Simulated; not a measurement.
# Bi2N2Cl2, a composed functional: a self-consistent calculation at fixed positions

Program: an electronic-structure code (development build), plane waves with its own PAW datasets. The cell is a known structure type with other elements put in, then strained and with its atoms displaced. It was generated, and needn't be a real material.

## Input

Lengths are in Å, energies in eV and positions fractional. Keys for the starting density, mixing and convergence are left out.

```yaml
crystal:
  lattice:
    - [3.953244, -0.062406, 0.024306]
    - [-0.062406, 3.85152, 0.023775]
    - [0.04605, 0.045044, 7.298155]
  atoms:
    - { symbol: Bi, position: [0.015177, 0.471422, 0.183595] }
    - { symbol: Bi, position: [0.464126, 0.046895, 0.80704] }
    - { symbol: "N", position: [0.979375, 0.968109, 0.99339] }
    - { symbol: "N", position: [0.551587, 0.513364, 0.961759] }
    - { symbol: Cl, position: [0.985083, 0.511488, 0.684213] }
    - { symbol: Cl, position: [0.488959, 0.017498, 0.325943] }
kpoints:
  mp_grid: { grid: [5, 5, 3], shift: [0.5, 0.0, 0.5] }
magnetization:
  spin_polarized: false
scf:
  occupations: { method: fermi_dirac }
  lower_state_search: "off"
hamiltonian:
  pseudopotentials: { kind: paw }
  xc: { exchange: slater, correlation: pbe }
basis:
  ecutwfc: 420
```

## Result

- Free energy: -26760.8606 eV per cell, -4460.1434 eV per atom (its zero depends on the PAW datasets)
- Energy extrapolated to zero smearing: -26760.8026 eV per cell
- Valence electrons: 54
- k-points at the start of the run: 38
- Spin: not polarised

Electrons near each atom are the smooth valence density's integral over a sphere (radii in Å: Bi 1.40, N 1.02, Cl 1.28). The spheres may overlap, only waves up to 11 Å⁻¹ are summed, and the values aren't ionic charges.

| Atom | Electrons |
|---|---|
| Bi 1 | 12.66 |
| Bi 2 | 12.81 |
| N 3 | 4.53 |
| N 4 | 4.56 |
| Cl 5 | 6.16 |
| Cl 6 | 6.15 |

Long-wave Fourier components of the smooth valence density, as its integral over the cell times exp(-iG·r), in electrons:

| h k l | d, Å | Re | Im |
|---|---|---|---|
| 0 0 1 | 7.297 | 13.8 | 1.78 |
| 1 0 0 | 3.951 | 0.36 | -1.29 |
| 0 1 0 | 3.850 | -0.31 | -3.62 |
| 0 0 2 | 3.649 | -11.6 | 1.63 |
| 1 0 1 | 3.494 | 1.26 | -9.07 |
| 1 0 -1 | 3.456 | 0.86 | 10.1 |
| 0 1 1 | 3.423 | -0.55 | 7.42 |
| 0 1 -1 | 3.387 | -0.91 | -8.21 |
| 1 -1 0 | 2.803 | -13.3 | -3.65 |
| 1 1 0 | 2.714 | -14.2 | -0.27 |
| 1 0 2 | 2.698 | 1.07 | -12.3 |
| 0 1 2 | 2.665 | 0.78 | 15.7 |
| 1 0 -2 | 2.664 | 0.18 | 17.6 |
| 0 1 -2 | 2.632 | -0.51 | -9.15 |

This state isn't known to be the ground state.
